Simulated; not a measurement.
# BeI6Mg, r2SCAN: a self-consistent calculation at fixed positions

Program: an electronic-structure code (development build), plane waves with its own PAW datasets. The cell is a known structure type with other elements put in, at an estimated volume. It was generated, and needn't be a real material.

## Input

Lengths are in Å, energies in eV and positions fractional. Keys for the starting density, mixing and convergence are left out.

```yaml
crystal:
  lattice:
    - [7.510188, 0.0, 0.0]
    - [-3.755094, 6.504021, 0.0]
    - [0.0, -4.336009, 6.462804]
  atoms:
    - { symbol: Be, position: [0.0, 0.0, 0.0] }
    - { symbol: I, position: [0.245, 0.9, 0.76] }
    - { symbol: I, position: [0.86, 0.105, 0.76] }
    - { symbol: I, position: [0.655, 0.515, 0.76] }
    - { symbol: I, position: [0.755, 0.1, 0.24] }
    - { symbol: I, position: [0.14, 0.895, 0.24] }
    - { symbol: I, position: [0.345, 0.485, 0.24] }
    - { symbol: Mg, position: [0.5, 0.0, 0.5] }
kpoints:
  mp_grid: { grid: [3, 4, 3], shift: [0.0, 0.5, 0.5] }
magnetization:
  spin_polarized: false
scf:
  occupations: { method: fermi_dirac }
  lower_state_search: "off"
hamiltonian:
  pseudopotentials: { kind: paw }
  xc: r2scan
basis:
  ecutwfc: 500
```

## Result

- Free energy: -47190.4815 eV per cell, -5898.8102 eV per atom (its zero depends on the PAW datasets)
- Energy extrapolated to zero smearing: -47190.2897 eV per cell
- Valence electrons: 114
- k-points at the start of the run: 18
- Spin: not polarised

Electrons near each atom are the smooth valence density's integral over a sphere (radii in Å: Be 1.31, I 1.40, Mg 1.40). The spheres may overlap, only waves up to 11 Å⁻¹ are summed, and the values aren't ionic charges.

| Atom | Electrons |
|---|---|
| Be 1 | 1.29 |
| I 2 | 15.05 |
| I 3 | 15.05 |
| I 4 | 15.05 |
| I 5 | 15.05 |
| I 6 | 15.05 |
| I 7 | 15.05 |
| Mg 8 | 8.79 |

Long-wave Fourier components of the smooth valence density, as its integral over the cell times exp(-iG·r), in electrons:

| h k l | d, Å | Re | Im |
|---|---|---|---|
| 0 0 1 | 6.463 | -1.89 | 0.00 |
| 1 0 0 | 6.166 | -4.33 | 0.00 |
| 0 1 -1 | 6.166 | -4.33 | 0.00 |
| 1 -1 0 | 6.166 | -4.33 | 0.00 |
| 1 0 -1 | 5.401 | 26.7 | 0.00 |
| 1 -1 1 | 5.401 | 26.7 | 0.00 |
| 0 1 0 | 5.401 | 26.7 | 0.00 |
| 1 0 1 | 3.886 | -5.99 | 0.00 |
| 0 1 -2 | 3.886 | -5.99 | 0.00 |
| 1 -1 -1 | 3.886 | -6.00 | 0.00 |
| 2 -1 0 | 3.755 | -23.0 | 0.00 |
| 1 1 -1 | 3.755 | -23.0 | 0.00 |
| 1 -2 1 | 3.755 | -23.0 | 0.00 |
| 1 0 -2 | 3.331 | -7.47 | 0.00 |

This state isn't known to be the ground state.
